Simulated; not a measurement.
# Ga2Na2Sb4K4, PBE: a self-consistent calculation at fixed positions

Program: an electronic-structure code (development build), plane waves with its own PAW datasets. The cell is a known structure type with other elements put in, then strained and with its atoms displaced. It was generated, and needn't be a real material.

## Input

Lengths are in Å, energies in eV and positions fractional. Keys for the starting density, mixing and convergence are left out.

```yaml
crystal:
  lattice:
    - [-0.073041, 0.093839, 7.112451]
    - [6.953334, 0.085446, -0.07546]
    - [3.606799, 7.782428, -3.487744]
  atoms:
    - { symbol: Ga, position: [0.753582, 0.520312, 0.023235] }
    - { symbol: Ga, position: [0.257448, 0.470229, 0.997744] }
    - { symbol: Na, position: [0.275874, 0.015451, 0.02943] }
    - { symbol: Na, position: [0.699922, 0.023582, 0.939509] }
    - { symbol: Sb, position: [0.623415, 0.639429, 0.206513] }
    - { symbol: Sb, position: [0.441284, 0.361048, 0.862813] }
    - { symbol: Sb, position: [0.88708, 0.803702, 0.855517] }
    - { symbol: Sb, position: [0.142723, 0.213323, 0.215383] }
    - { symbol: K, position: [0.853368, 0.423618, 0.647222] }
    - { symbol: K, position: [0.150351, 0.638162, 0.337827] }
    - { symbol: K, position: [0.733998, 0.992637, 0.341785] }
    - { symbol: K, position: [0.322648, 0.962515, 0.649626] }
kpoints:
  mp_grid: { grid: [3, 3, 3], shift: [0.0, 0.0, 0.5] }
magnetization:
  spin_polarized: false
scf:
  occupations: { method: fermi_dirac, width: 0.0546 }
  lower_state_search: "off"
hamiltonian:
  pseudopotentials: { kind: paw }
  xc: pbe
basis:
  ecutwfc: 420
```

## Result

- Free energy: -42630.1957 eV per cell, -3552.5163 eV per atom (its zero depends on the PAW datasets)
- Energy extrapolated to zero smearing: -42630.1953 eV per cell
- Valence electrons: 140
- k-points at the start of the run: 14
- Spin: not polarised

Electrons near each atom are the smooth valence density's integral over a sphere (radii in Å: Ga 1.40, Na 1.40, Sb 1.40, K 1.40). The spheres may overlap, only waves up to 11 Å⁻¹ are summed, and the values aren't ionic charges.

| Atom | Electrons |
|---|---|
| Ga 1 | 12.14 |
| Ga 2 | 12.07 |
| Na 3 | 8.41 |
| Na 4 | 8.54 |
| Sb 5 | 13.23 |
| Sb 6 | 13.35 |
| Sb 7 | 13.28 |
| Sb 8 | 13.23 |
| K 9 | 7.82 |
| K 10 | 7.84 |
| K 11 | 7.86 |
| K 12 | 7.83 |

Long-wave Fourier components of the smooth valence density, as the integral over the cell of the density times exp(-iG·r), in electrons:

| h k l | d, Å | Re | Im |
|---|---|---|---|
| 0 0 1 | 7.783 | 46.4 | -6.23 |
| 1 0 0 | 6.534 | -2.75 | 3.20 |
| 0 1 1 | 6.406 | -11.7 | 0.01 |
| 1 0 -1 | 6.401 | -4.11 | 4.47 |
| 0 1 0 | 6.289 | -13.2 | 1.41 |
| 1 -1 -1 | 5.024 | 6.65 | 3.18 |
| 1 1 0 | 4.917 | -17.5 | 1.36 |
| 1 0 1 | 4.246 | -12.5 | -2.03 |
| 1 1 1 | 4.227 | -27.9 | 13.9 |
| 1 -1 0 | 4.224 | 24.4 | -6.89 |
| 1 -1 -2 | 4.219 | -5.80 | -15.8 |
| 0 1 2 | 4.208 | -11.8 | 2.87 |
| 1 0 -2 | 4.138 | 3.85 | -1.62 |
| 0 1 -1 | 4.109 | -13.3 | -6.44 |

This state isn't known to be the ground state.
